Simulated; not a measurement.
# Er2Se6La2, a composed functional: a self-consistent calculation at fixed positions

Program: an electronic-structure code (development build), plane waves with its own PAW datasets. The cell is a known structure type with other elements put in, then strained and with its atoms displaced. It was generated, and needn't be a real material.

## Input

Lengths are in Å, energies in eV and positions fractional. Keys for the starting density, mixing and convergence are left out.

```yaml
crystal:
  lattice:
    - [4.028653, 0.009167, 0.019582]
    - [1.999551, -6.702066, -0.036677]
    - [-0.047884, -0.070494, -9.906797]
  atoms:
    - { symbol: Er, position: [0.753662, 0.50089, 0.757489] }
    - { symbol: Er, position: [0.235157, 0.49825, 0.251016] }
    - { symbol: Se, position: [0.052486, 0.819618, 0.755974] }
    - { symbol: Se, position: [0.921761, 0.156689, 0.247274] }
    - { symbol: La, position: [0.998038, 0.00627, 0.006883] }
    - { symbol: La, position: [0.016896, 0.992684, 0.501074] }
    - { symbol: Se, position: [0.37253, 0.277716, 0.934553] }
    - { symbol: Se, position: [0.633909, 0.719072, 0.446257] }
    - { symbol: Se, position: [0.623851, 0.704106, 0.045219] }
    - { symbol: Se, position: [0.354072, 0.301611, 0.550415] }
kpoints:
  mp_grid: { grid: [5, 3, 2], shift: [0.0, 0.0, 0.0] }
magnetization:
  spin_polarized: false
scf:
  occupations: { method: gaussian, width: 0.0671 }
  lower_state_search: "off"
hamiltonian:
  pseudopotentials: { kind: paw }
  xc: { exchange: { rpbe: 0.24, rpw86: 0.76 }, correlation: pbesol }
basis:
  ecutwfc: 420
```

## Result

- Free energy: -69948.8623 eV per cell, -6994.8862 eV per atom (its zero depends on the PAW datasets)
- Energy extrapolated to zero smearing: -69948.7831 eV per cell
- Valence electrons: 162
- k-points at the start of the run: 16
- Spin: not polarised

Electrons near each atom are the smooth valence density's integral over a sphere (radii in Å: Er 1.40, Se 1.40, La 1.40). The spheres may overlap, only waves up to 11 Å⁻¹ are summed, and the values aren't ionic charges.

| Atom | Electrons |
|---|---|
| Er 1 | 19.86 |
| Er 2 | 19.84 |
| Se 3 | 15.20 |
| Se 4 | 15.26 |
| La 5 | 8.42 |
| La 6 | 8.36 |
| Se 7 | 15.16 |
| Se 8 | 15.14 |
| Se 9 | 15.12 |
| Se 10 | 15.08 |

Long-wave Fourier components of the smooth valence density, as its integral over the cell times exp(-iG·r), in electrons:

| h k l | d, Å | Re | Im |
|---|---|---|---|
| 0 0 1 | 9.906 | 1.42 | 1.16 |
| 0 1 0 | 6.706 | -22.0 | 1.12 |
| 0 1 1 | 5.590 | -6.48 | -2.97 |
| 0 1 -1 | 5.517 | 7.17 | 2.01 |
| 0 0 2 | 4.953 | -6.62 | 4.93 |
| 0 1 2 | 4.011 | 22.9 | -0.03 |
| 0 1 -2 | 3.958 | 23.5 | 2.02 |
| 1 0 0 | 3.863 | 2.51 | 0.58 |
| 1 1 0 | 3.854 | 1.04 | 2.00 |
| 1 0 -1 | 3.615 | 9.67 | 3.39 |
| 1 1 -1 | 3.598 | -2.24 | 0.04 |
| 1 1 1 | 3.585 | 5.93 | -4.36 |
| 1 0 1 | 3.583 | -11.1 | 1.13 |
| 0 2 0 | 3.353 | -12.6 | -1.36 |

This state isn't known to be the ground state.
